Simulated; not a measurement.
# Cs2SbAgCl6, a composed functional: a self-consistent calculation at fixed positions

Program: an electronic-structure code (development build), plane waves with its own PAW datasets. The cell is strained, with displaced atoms. It was generated, and needn't be a real material.

## Input

Lengths are in Å, energies in eV and positions fractional. Keys for the starting density, mixing and convergence are left out.

```yaml
crystal:
  lattice:
    - [-0.012179, 5.417906, 5.412871]
    - [5.41082, -0.005659, 5.406351]
    - [5.412012, 5.412577, -0.00685]
  atoms:
    - { symbol: Cs, position: [0.270691, 0.272053, 0.253815] }
    - { symbol: Cs, position: [0.757876, 0.742689, 0.746129] }
    - { symbol: Sb, position: [0.006601, 0.982925, 0.015223] }
    - { symbol: Ag, position: [0.519102, 0.468505, 0.511213] }
    - { symbol: Cl, position: [0.717336, 0.270906, 0.254208] }
    - { symbol: Cl, position: [0.270609, 0.715975, 0.252741] }
    - { symbol: Cl, position: [0.262291, 0.750806, 0.751589] }
    - { symbol: Cl, position: [0.811223, 0.214874, 0.729906] }
    - { symbol: Cl, position: [0.231253, 0.264887, 0.755791] }
    - { symbol: Cl, position: [0.695367, 0.777765, 0.270382] }
kpoints:
  mp_grid: { grid: [3, 3, 3], shift: [0.0, 0.0, 0.5] }
magnetization:
  spin_polarized: false
scf:
  occupations: { method: fermi_dirac }
  lower_state_search: "off"
hamiltonian:
  pseudopotentials: { kind: paw }
  xc: { exchange: slater, correlation: lda }
basis:
  ecutwfc: 420
```

## Result

- Free energy: -31080.3460 eV per cell, -3108.0346 eV per atom (its zero depends on the PAW datasets)
- Energy extrapolated to zero smearing: -31080.3459 eV per cell
- Valence electrons: 94
- k-points at the start of the run: 14
- Spin: not polarised

Electrons near each atom are the smooth valence density's integral over a sphere (radii in Å: Cs 1.40, Sb 1.40, Ag 1.40, Cl 1.28). The spheres may overlap, only waves up to 11 Å⁻¹ are summed, and the values aren't ionic charges.

| Atom | Electrons |
|---|---|
| Cs 1 | 6.67 |
| Cs 2 | 6.65 |
| Sb 3 | 12.73 |
| Ag 4 | 17.91 |
| Cl 5 | 6.17 |
| Cl 6 | 6.15 |
| Cl 7 | 6.13 |
| Cl 8 | 6.15 |
| Cl 9 | 6.14 |
| Cl 10 | 6.13 |

Long-wave Fourier components of the smooth valence density, as its integral over the cell times exp(-iG·r), in electrons:

| h k l | d, Å | Re | Im |
|---|---|---|---|
| 1 0 0 | 6.263 | -6.30 | 0.75 |
| 0 0 1 | 6.255 | -6.18 | -0.07 |
| 0 1 0 | 6.253 | -5.53 | -1.95 |
| 1 1 1 | 6.245 | -1.09 | -0.81 |
| 1 0 1 | 5.418 | 27.4 | 0.86 |
| 0 1 1 | 5.418 | 27.0 | 4.41 |
| 1 1 0 | 5.413 | 27.9 | 2.12 |
| 1 -1 0 | 3.835 | 24.2 | -0.22 |
| 1 0 -1 | 3.834 | 24.4 | -7.32 |
| 0 1 -1 | 3.829 | 23.7 | 4.07 |
| 2 1 1 | 3.829 | 24.5 | -3.99 |
| 1 1 2 | 3.827 | 24.1 | -4.29 |
| 1 2 1 | 3.824 | 23.5 | 6.29 |
| 1 -1 -1 | 3.271 | -2.58 | 1.61 |

This state isn't known to be the ground state.
